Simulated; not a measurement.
# S8Sn8, r2SCAN: a self-consistent calculation at fixed positions

Program: an electronic-structure code (development build), plane waves with its own PAW datasets. The cell is a slab in vacuum. It was generated, and needn't be a real material.

## Input

Lengths are in Å, energies in eV and positions fractional. Keys for the starting density, mixing and convergence are left out.

```yaml
crystal:
  lattice:
    - [4.348584, 0.0, 0.0]
    - [0.074397, -4.009663, 0.0]
    - [0.0, 0.0, 37.00225912]
  atoms:
    - { symbol: S, position: [0.506294, 0.286034, 0.2297157] }
    - { symbol: S, position: [0.543648, 0.209088, 0.53409158] }
    - { symbol: S, position: [0.046828, 0.680101, 0.7702843] }
    - { symbol: S, position: [0.988941, 0.724497, 0.47367797] }
    - { symbol: S, position: [0.089112, 0.141219, 0.38606427] }
    - { symbol: S, position: [0.075262, 0.209052, 0.68237998] }
    - { symbol: S, position: [0.510761, 0.751581, 0.32529429] }
    - { symbol: S, position: [0.577743, 0.68952, 0.6262056] }
    - { symbol: Sn, position: [0.136409, 0.258641, 0.30992289] }
    - { symbol: Sn, position: [0.188667, 0.151221, 0.6165656] }
    - { symbol: Sn, position: [0.656338, 0.752531, 0.3913545] }
    - { symbol: Sn, position: [0.669936, 0.723091, 0.69426012] }
    - { symbol: Sn, position: [0.397505, 0.186697, 0.4618588] }
    - { symbol: Sn, position: [0.471484, 0.193248, 0.7642375] }
    - { symbol: Sn, position: [0.922527, 0.757068, 0.24315853] }
    - { symbol: Sn, position: [0.949718, 0.718703, 0.5473991] }
kpoints:
  mp_grid: { grid: [4, 5, 1], shift: [0.5, 0.5, 0.0] }
magnetization:
  spin_polarized: false
scf:
  occupations: { method: fermi_dirac, width: 0.0431 }
  lower_state_search: "off"
hamiltonian:
  pseudopotentials: { kind: paw }
  xc: r2scan
efield:
  axis: 3
  dipole_correction: true
  amplitude: -0.189
basis:
  ecutwfc: 500
```

## Result

- Free energy: -55560.6360 eV per cell, -3472.5397 eV per atom (its zero depends on the PAW datasets)
- Energy extrapolated to zero smearing: -55560.6353 eV per cell
- Valence electrons: 160
- k-points at the start of the run: 10
- Spin: not polarised

Electrons near each atom are the smooth valence density's integral over a sphere (radii in Å: S 1.32, Sn 1.40). The spheres may overlap, only waves up to 11 Å⁻¹ are summed, and the values aren't ionic charges.

| Atom | Electrons |
|---|---|
| S 1 | 5.17 |
| S 2 | 5.27 |
| S 3 | 5.20 |
| S 4 | 5.27 |
| S 5 | 5.31 |
| S 6 | 5.34 |
| S 7 | 5.35 |
| S 8 | 5.37 |
| Sn 9 | 12.04 |
| Sn 10 | 12.16 |
| Sn 11 | 12.15 |
| Sn 12 | 12.08 |
| Sn 13 | 12.03 |
| Sn 14 | 11.95 |
| Sn 15 | 11.95 |
| Sn 16 | 12.02 |

Long-wave Fourier components of the smooth valence density, as its integral over the cell times exp(-iG·r), in electrons:

| h k l | d, Å | Re | Im |
|---|---|---|---|
| 0 0 1 | 37.002 | -80.1 | 2.18 |
| 0 0 2 | 18.501 | -26.9 | 0.00 |
| 0 0 3 | 12.334 | 18.4 | -1.00 |
| 0 0 4 | 9.251 | 20.0 | -0.34 |
| 0 0 5 | 7.401 | 1.62 | -1.25 |
| 0 0 6 | 6.167 | -15.9 | 2.30 |
| 0 0 7 | 5.286 | -9.83 | 1.70 |
| 0 0 8 | 4.625 | 8.36 | -3.15 |
| 1 0 0 | 4.348 | -0.11 | -1.25 |
| 1 0 1 | 4.318 | -0.39 | -7.69 |
| 1 0 -1 | 4.318 | -1.65 | 13.0 |
| 1 0 2 | 4.232 | 2.42 | -10.7 |
| 1 0 -2 | 4.232 | -0.95 | 4.17 |
| 0 0 9 | 4.111 | 16.2 | -1.35 |

This state isn't known to be the ground state.
